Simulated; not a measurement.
# RbScS2, PBE: a self-consistent calculation at fixed positions

Program: an electronic-structure code (development build), plane waves with its own PAW datasets. The cell matches entry 2020008 of the Crystallography Open Database, at 1.046 times its volume per atom.

## Input

Lengths are in Å, energies in eV and positions fractional. Keys for the starting density, mixing and convergence are left out.

```yaml
crystal:
  lattice:
    - [1.943842, 3.366832, 0.0]
    - [-1.943842, 3.366832, 0.0]
    - [0.0, -2.244552, 7.665941]
  atoms:
    - { symbol: Rb, position: [0.0, 0.0, 0.0] }
    - { symbol: Sc, position: [0.5, 0.5, 0.5] }
    - { symbol: S, position: [0.22811, 0.22811, 0.68433] }
    - { symbol: S, position: [0.77189, 0.77189, 0.31567] }
kpoints:
  mp_grid: { grid: [5, 5, 3], shift: [0.5, 0.5, 0.0] }
magnetization:
  spin_polarized: false
scf:
  occupations: { method: gaussian, width: 0.1752 }
  lower_state_search: "off"
hamiltonian:
  pseudopotentials: { kind: paw }
  xc: pbe
basis:
  ecutwfc: 420
```

## Result

- Free energy: -7214.1891 eV per cell, -1803.5473 eV per atom (its zero depends on the PAW datasets)
- Energy extrapolated to zero smearing: -7214.1891 eV per cell
- Valence electrons: 32
- k-points at the start of the run: 24
- Spin: not polarised

Electrons near each atom are the smooth valence density's integral over a sphere (radii in Å: Rb 1.40, Sc 1.40, S 1.32). The spheres may overlap, only waves up to 11 Å⁻¹ are summed, and the values aren't ionic charges.

| Atom | Electrons |
|---|---|
| Rb 1 | 7.49 |
| Sc 2 | 9.43 |
| S 3 | 5.37 |
| S 4 | 5.37 |

Long-wave Fourier components of the smooth valence density, as its integral over the cell times exp(-iG·r), in electrons:

| h k l | d, Å | Re | Im |
|---|---|---|---|
| 0 0 1 | 7.666 | -6.44 | 0.00 |
| 0 0 2 | 3.833 | 7.63 | 0.00 |
| 1 0 0 | 3.331 | -1.15 | 0.00 |
| 0 1 0 | 3.331 | -1.15 | 0.00 |
| 1 1 -1 | 3.331 | -1.15 | 0.00 |
| 1 0 -1 | 3.231 | 5.35 | 0.00 |
| 0 1 -1 | 3.231 | 5.35 | 0.00 |
| 1 1 0 | 3.231 | 5.35 | 0.00 |
| 1 0 1 | 2.905 | 14.4 | 0.00 |
| 0 1 1 | 2.905 | 14.4 | 0.00 |
| 1 1 -2 | 2.905 | 14.4 | 0.00 |
| 1 0 -2 | 2.717 | 0.67 | 0.00 |
| 0 1 -2 | 2.717 | 0.67 | 0.00 |
| 1 1 1 | 2.717 | 0.67 | 0.00 |

This state isn't known to be the ground state.
